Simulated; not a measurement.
# Ba16O16, r2SCAN +U: a self-consistent calculation at fixed positions

Program: an electronic-structure code (development build), plane waves with its own PAW datasets. The cell is a crystal's, with a point defect. It was generated, and needn't be a real material.

## Input

Lengths are in Å, energies in eV and positions fractional. Keys for the starting density, mixing and convergence are left out.

```yaml
crystal:
  lattice:
    - [-5.58991372, 5.58991372, 5.58991372]
    - [5.58991372, -5.58991372, 5.58991372]
    - [5.58991372, 5.58991372, -5.58991372]
  atoms:
    - { symbol: Ba, position: [0.994510086, 0.994510086, 0.0] }
    - { symbol: Ba, position: [0.994510086, 0.25, 0.744510086] }
    - { symbol: Ba, position: [0.0, 0.5, 0.5] }
    - { symbol: Ba, position: [0.0, 0.75, 0.25] }
    - { symbol: Ba, position: [0.25, 0.994510086, 0.744510086] }
    - { symbol: Ba, position: [0.25, 0.25, 0.5] }
    - { symbol: Ba, position: [0.25, 0.505489914, 0.255489914] }
    - { symbol: Ba, position: [0.25, 0.75, 0.0] }
    - { symbol: Ba, position: [0.5, 0.0, 0.5] }
    - { symbol: Ba, position: [0.505489914, 0.25, 0.255489914] }
    - { symbol: Ba, position: [0.505489914, 0.505489914, 0.0] }
    - { symbol: Ba, position: [0.5, 0.75, 0.75] }
    - { symbol: Ba, position: [0.75, 0.0, 0.25] }
    - { symbol: Ba, position: [0.75, 0.25, 0.0] }
    - { symbol: Ba, position: [0.75, 0.5, 0.75] }
    - { symbol: Ba, position: [0.75, 0.75, 0.5] }
    - { symbol: O, position: [0.5, 0.5, 0.5] }
    - { symbol: O, position: [0.5, 0.75, 0.25] }
    - { symbol: O, position: [0.5, 0.0, 0.0] }
    - { symbol: O, position: [0.5, 0.25, 0.75] }
    - { symbol: O, position: [0.75, 0.5, 0.25] }
    - { symbol: O, position: [0.75, 0.75, 0.0] }
    - { symbol: O, position: [0.75, 0.0, 0.75] }
    - { symbol: O, position: [0.75, 0.25, 0.5] }
    - { symbol: O, position: [0.0, 0.5, 0.0] }
    - { symbol: O, position: [0.0, 0.75, 0.75] }
    - { symbol: O, position: [0.0, 0.0, 0.5] }
    - { symbol: O, position: [0.0, 0.25, 0.25] }
    - { symbol: O, position: [0.25, 0.5, 0.75] }
    - { symbol: O, position: [0.25, 0.75, 0.5] }
    - { symbol: O, position: [0.25, 0.0, 0.25] }
    - { symbol: O, position: [0.25, 0.25, 0.0], spin: 1.0 }
kpoints:
  mp_grid: { grid: [3, 3, 3], shift: [0.5, 0.5, 0.5] }
magnetization:
  spin_polarized: true
scf:
  occupations: { method: fermi_dirac }
hamiltonian:
  pseudopotentials: { kind: paw }
  xc: r2scan
  hubbard:
    projectors: all-electron-ortho-atomic
    sites: [{ species: O, l: p, u_eff: 7.47 }]
basis:
  ecutwfc: 500
total_charge: 1
```

## Result

- Free energy: -104556.9891 eV per cell, -3267.4059 eV per atom (its zero depends on the PAW datasets)
- Energy extrapolated to zero smearing: -104556.9891 eV per cell
- Valence electrons: 255
- k-points at the start of the run: 14 (the crystal's symmetry wasn't imposed)
- Spin: collinear

Electrons near each atom are the smooth valence density's integral over a sphere (radii in Å: Ba 1.40, O 0.95). The spheres may overlap, only waves up to 11 Å⁻¹ are summed, and the values aren't ionic charges. The spin moments are the program's own, from other spheres that don't overlap.

| Atom | Electrons | Spin moment, μB |
|---|---|---|
| Ba 1 | 7.34 | 0.01 |
| Ba 2 | 7.35 | 0.00 |
| Ba 3 | 7.35 | 0.00 |
| Ba 4 | 7.35 | 0.00 |
| Ba 5 | 7.35 | 0.00 |
| Ba 6 | 7.35 | 0.00 |
| Ba 7 | 7.35 | 0.00 |
| Ba 8 | 7.35 | 0.00 |
| Ba 9 | 7.35 | 0.00 |
| Ba 10 | 7.35 | 0.00 |
| Ba 11 | 7.34 | 0.01 |
| Ba 12 | 7.35 | 0.00 |
| Ba 13 | 7.35 | 0.00 |
| Ba 14 | 7.35 | 0.00 |
| Ba 15 | 7.35 | 0.00 |
| Ba 16 | 7.35 | 0.00 |
| O 17 | 5.70 | 0.00 |
| O 18 | 5.70 | 0.00 |
| O 19 | 5.70 | 0.00 |
| O 20 | 5.70 | 0.00 |
| O 21 | 5.70 | 0.00 |
| O 22 | 5.71 | 0.01 |
| O 23 | 5.70 | 0.00 |
| O 24 | 5.71 | 0.00 |
| O 25 | 5.70 | 0.00 |
| O 26 | 5.70 | 0.00 |
| O 27 | 5.70 | 0.00 |
| O 28 | 5.70 | 0.00 |
| O 29 | 5.70 | 0.00 |
| O 30 | 5.71 | 0.00 |
| O 31 | 5.70 | 0.00 |
| O 32 | 5.47 | 0.93 |

Long-wave Fourier components of the smooth valence density, as its integral over the cell times exp(-iG·r), in electrons:

| h k l | d, Å | Re | Im |
|---|---|---|---|
| 0 0 1 | 7.905 | -1.47 | 0.00 |
| 0 1 0 | 7.905 | 0.00 | 1.42 |
| 0 1 -1 | 7.905 | 0.00 | 1.42 |
| 1 0 0 | 7.905 | 0.00 | 1.42 |
| 1 0 -1 | 7.905 | 0.00 | 1.42 |
| 1 -1 0 | 7.905 | -1.47 | 0.00 |
| 1 1 -1 | 5.590 | 0.37 | 0.00 |
| 1 -1 1 | 5.590 | -0.51 | 0.00 |
| 1 -1 -1 | 5.590 | -0.51 | 0.00 |
| 0 1 1 | 4.564 | 0.00 | 1.14 |
| 0 1 -2 | 4.564 | 0.00 | 1.14 |
| 0 2 -1 | 4.564 | 1.08 | 0.00 |
| 1 0 1 | 4.564 | 0.00 | 1.14 |
| 1 0 -2 | 4.564 | 0.00 | 1.14 |

This state isn't known to be the ground state.
